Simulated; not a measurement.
# OsBr2, a composed functional: a self-consistent calculation at fixed positions

Program: an electronic-structure code (development build), plane waves with its own PAW datasets. The cell is a known structure type with other elements put in, at an estimated volume. It was generated, and needn't be a real material.

## Input

Lengths are in Å, energies in eV and positions fractional. Keys for the starting density, mixing and convergence are left out.

```yaml
crystal:
  lattice:
    - [3.97408019, 0.0, 0.0]
    - [-1.9870406, 3.44165429, 0.0]
    - [-1.9870406, 1.1472181, 6.23561033]
  atoms:
    - { symbol: Os, position: [0.0, 0.0, 0.0] }
    - { symbol: Br, position: [0.25, 0.75, 0.75] }
    - { symbol: Br, position: [0.75, 0.25, 0.25] }
kpoints:
  mp_grid: { grid: [5, 5, 3], shift: [0.5, 0.5, 0.0] }
magnetization:
  spin_polarized: false
scf:
  occupations: { method: fermi_dirac }
  lower_state_search: "off"
hamiltonian:
  pseudopotentials: { kind: paw }
  xc:
    exchange: { pbe: { weight: 1.0, kappa: 1.181, mu: 0.1736 } }
    correlation: pbe
basis:
  ecutwfc: 420
```

## Result

- Free energy: -16839.4939 eV per cell, -5613.1646 eV per atom (its zero depends on the PAW datasets)
- Energy extrapolated to zero smearing: -16839.4800 eV per cell
- Valence electrons: 30
- k-points at the start of the run: 24
- Spin: not polarised

Electrons near each atom are the smooth valence density's integral over a sphere (radii in Å: Os 1.40, Br 1.40). The spheres may overlap, only waves up to 11 Å⁻¹ are summed, and the values aren't ionic charges.

| Atom | Electrons |
|---|---|
| Os 1 | 14.36 |
| Br 2 | 5.99 |
| Br 3 | 5.99 |

Long-wave Fourier components of the smooth valence density, as its integral over the cell times exp(-iG·r), in electrons:

| h k l | d, Å | Re | Im |
|---|---|---|---|
| 0 0 1 | 6.236 | 13.9 | 0.00 |
| 1 -1 -1 | 3.385 | 10.1 | 0.00 |
| 0 1 0 | 3.385 | 10.1 | 0.00 |
| 1 0 0 | 3.385 | 10.1 | 0.00 |
| 0 1 1 | 3.230 | 3.38 | 0.00 |
| 1 0 -1 | 3.230 | 3.38 | 0.00 |
| 1 -1 0 | 3.230 | 3.38 | 0.00 |
| 0 0 2 | 3.118 | 3.46 | 0.00 |
| 0 1 -1 | 2.772 | 13.0 | 0.00 |
| 1 0 1 | 2.772 | 13.0 | 0.00 |
| 1 -1 -2 | 2.772 | 13.0 | 0.00 |
| 1 -1 1 | 2.533 | 7.46 | 0.00 |
| 0 1 2 | 2.533 | 7.46 | 0.00 |
| 1 0 -2 | 2.533 | 7.46 | 0.00 |

This state isn't known to be the ground state.
